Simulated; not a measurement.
# H3LiEr, PBE: a self-consistent calculation at fixed positions

Program: an electronic-structure code (development build), plane waves with its own PAW datasets. The cell is a known structure type with other elements put in, then strained and with its atoms displaced. It was generated, and needn't be a real material.

## Input

Lengths are in Å, energies in eV and positions fractional. Keys for the starting density, mixing and convergence are left out.

```yaml
crystal:
  lattice:
    - [3.608865, 0.122779, 0.052419]
    - [0.122779, 3.724554, -0.031433]
    - [0.052419, -0.031433, 3.696142]
  atoms:
    - { symbol: H, position: [0.507596, 0.00132, 0.994603] }
    - { symbol: H, position: [0.006661, 0.503992, 0.004605] }
    - { symbol: H, position: [0.981092, 0.996966, 0.506037] }
    - { symbol: Li, position: [0.001333, 0.001938, 0.994028] }
    - { symbol: Er, position: [0.500797, 0.496051, 0.503148] }
kpoints:
  mp_grid: { grid: [5, 5, 5], shift: [0.5, 0.0, 0.0] }
magnetization:
  spin_polarized: true
scf:
  occupations: { method: fermi_dirac }
hamiltonian:
  pseudopotentials: { kind: paw }
  xc: pbe
basis:
  ecutwfc: 420
```

## Result

- Free energy: -12341.8180 eV per cell, -2468.3636 eV per atom (its zero depends on the PAW datasets)
- Energy extrapolated to zero smearing: -12341.7299 eV per cell
- Valence electrons: 28
- k-points at the start of the run: 63
- Spin: collinear
- Total spin moment of the cell: about 2.3 μB

Electrons near each atom are the smooth valence density's integral over a sphere (radii in Å: H 0.66, Li 1.40, Er 1.40). The spheres may overlap, only waves up to 11 Å⁻¹ are summed, and the values aren't ionic charges. The spin moments are the program's own, from other spheres that don't overlap.

| Atom | Electrons | Spin moment, μB |
|---|---|---|
| H 1 | 0.65 | 0.00 |
| H 2 | 0.65 | 0.00 |
| H 3 | 0.65 | 0.00 |
| Li 4 | 3.29 | 0.00 |
| Er 5 | 19.92 | 2.27 |

Long-wave Fourier components of the smooth valence density, as its integral over the cell times exp(-iG·r), in electrons:

| h k l | d, Å | Re | Im |
|---|---|---|---|
| 0 1 0 | 3.718 | -13.4 | -0.41 |
| 0 0 1 | 3.695 | -13.4 | 0.44 |
| 1 0 0 | 3.602 | -13.2 | 0.17 |
| 1 1 0 | 2.679 | 14.5 | 0.41 |
| 0 1 -1 | 2.645 | 14.4 | 0.44 |
| 1 0 1 | 2.618 | 14.3 | -0.37 |
| 0 1 1 | 2.597 | 14.3 | 0.18 |
| 1 0 -1 | 2.542 | 14.0 | 0.05 |
| 1 -1 0 | 2.504 | 13.8 | -0.27 |
| 1 1 1 | 2.178 | -11.3 | 0.04 |
| 1 1 -1 | 2.160 | -11.2 | -0.56 |
| 1 -1 1 | 2.105 | -10.9 | 0.59 |
| 1 -1 -1 | 2.042 | -10.5 | 0.02 |
| 0 2 0 | 1.859 | 12.1 | 0.42 |

This state isn't known to be the ground state. An open f shell has many self-consistent states, and a run often ends in a higher one.
